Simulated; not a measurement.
# S8Ba3Nb2, r2SCAN: a self-consistent calculation at fixed positions

Program: an electronic-structure code (development build), plane waves with its own PAW datasets. The cell is a known structure type with other elements put in, at an estimated volume. It was generated, and needn't be a real material.

## Input

Lengths are in Å, energies in eV and positions fractional. Keys for the starting density, mixing and convergence are left out.

```yaml
crystal:
  lattice:
    - [3.486436, 6.038682, 0.0]
    - [-3.486436, 6.038682, 0.0]
    - [0.0, -4.025788, 8.18192]
  atoms:
    - { symbol: S, position: [0.2696, 0.2696, 0.3045] }
    - { symbol: S, position: [0.7653, 0.2696, 0.3045] }
    - { symbol: S, position: [0.2696, 0.7653, 0.3045] }
    - { symbol: S, position: [0.2347, 0.7304, 0.6955] }
    - { symbol: S, position: [0.7304, 0.7304, 0.6955] }
    - { symbol: S, position: [0.7304, 0.2347, 0.6955] }
    - { symbol: S, position: [0.3178, 0.3179, 0.9535] }
    - { symbol: S, position: [0.6822, 0.6821, 0.0465] }
    - { symbol: Ba, position: [0.0, 0.0, 0.0] }
    - { symbol: Ba, position: [0.80016, 0.80006, 0.40038] }
    - { symbol: Ba, position: [0.19984, 0.19994, 0.59962] }
    - { symbol: Nb, position: [0.40522, 0.40532, 0.21576] }
    - { symbol: Nb, position: [0.59478, 0.59468, 0.78424] }
kpoints:
  mp_grid: { grid: [3, 3, 3], shift: [0.0, 0.0, 0.0] }
magnetization:
  spin_polarized: false
scf:
  occupations: { method: fermi_dirac, width: 0.0703 }
  lower_state_search: "off"
hamiltonian:
  pseudopotentials: { kind: paw }
  xc: r2scan
basis:
  ecutwfc: 500
```

## Result

- Free energy: -34287.8802 eV per cell, -2637.5292 eV per atom (its zero depends on the PAW datasets)
- Energy extrapolated to zero smearing: -34287.8802 eV per cell
- Valence electrons: 104
- k-points at the start of the run: 10
- Spin: not polarised

Electrons near each atom are the smooth valence density's integral over a sphere (radii in Å: S 1.32, Ba 1.40, Nb 1.40). The spheres may overlap, only waves up to 11 Å⁻¹ are summed, and the values aren't ionic charges.

| Atom | Electrons |
|---|---|
| S 1 | 5.61 |
| S 2 | 5.61 |
| S 3 | 5.61 |
| S 4 | 5.61 |
| S 5 | 5.61 |
| S 6 | 5.61 |
| S 7 | 5.55 |
| S 8 | 5.55 |
| Ba 9 | 7.30 |
| Ba 10 | 7.34 |
| Ba 11 | 7.34 |
| Nb 12 | 12.28 |
| Nb 13 | 12.28 |

Long-wave Fourier components of the smooth valence density, as its integral over the cell times exp(-iG·r), in electrons:

| h k l | d, Å | Re | Im |
|---|---|---|---|
| 0 0 1 | 8.182 | -0.65 | 0.00 |
| 0 1 0 | 5.864 | -11.7 | 0.00 |
| 1 0 0 | 5.864 | -11.7 | 0.00 |
| 1 1 -1 | 5.864 | -11.7 | 0.00 |
| 0 1 -1 | 5.418 | 6.56 | 0.00 |
| 1 0 -1 | 5.418 | 6.57 | 0.00 |
| 1 1 0 | 5.418 | 6.57 | 0.00 |
| 0 1 1 | 4.304 | -12.6 | 0.00 |
| 1 0 1 | 4.304 | -12.6 | 0.00 |
| 1 1 -2 | 4.304 | -12.6 | 0.00 |
| 0 0 2 | 4.091 | -19.2 | 0.00 |
| 0 1 -2 | 3.809 | 21.0 | 0.00 |
| 1 0 -2 | 3.809 | 21.0 | 0.00 |
| 1 1 1 | 3.809 | 21.0 | 0.00 |

This state isn't known to be the ground state.
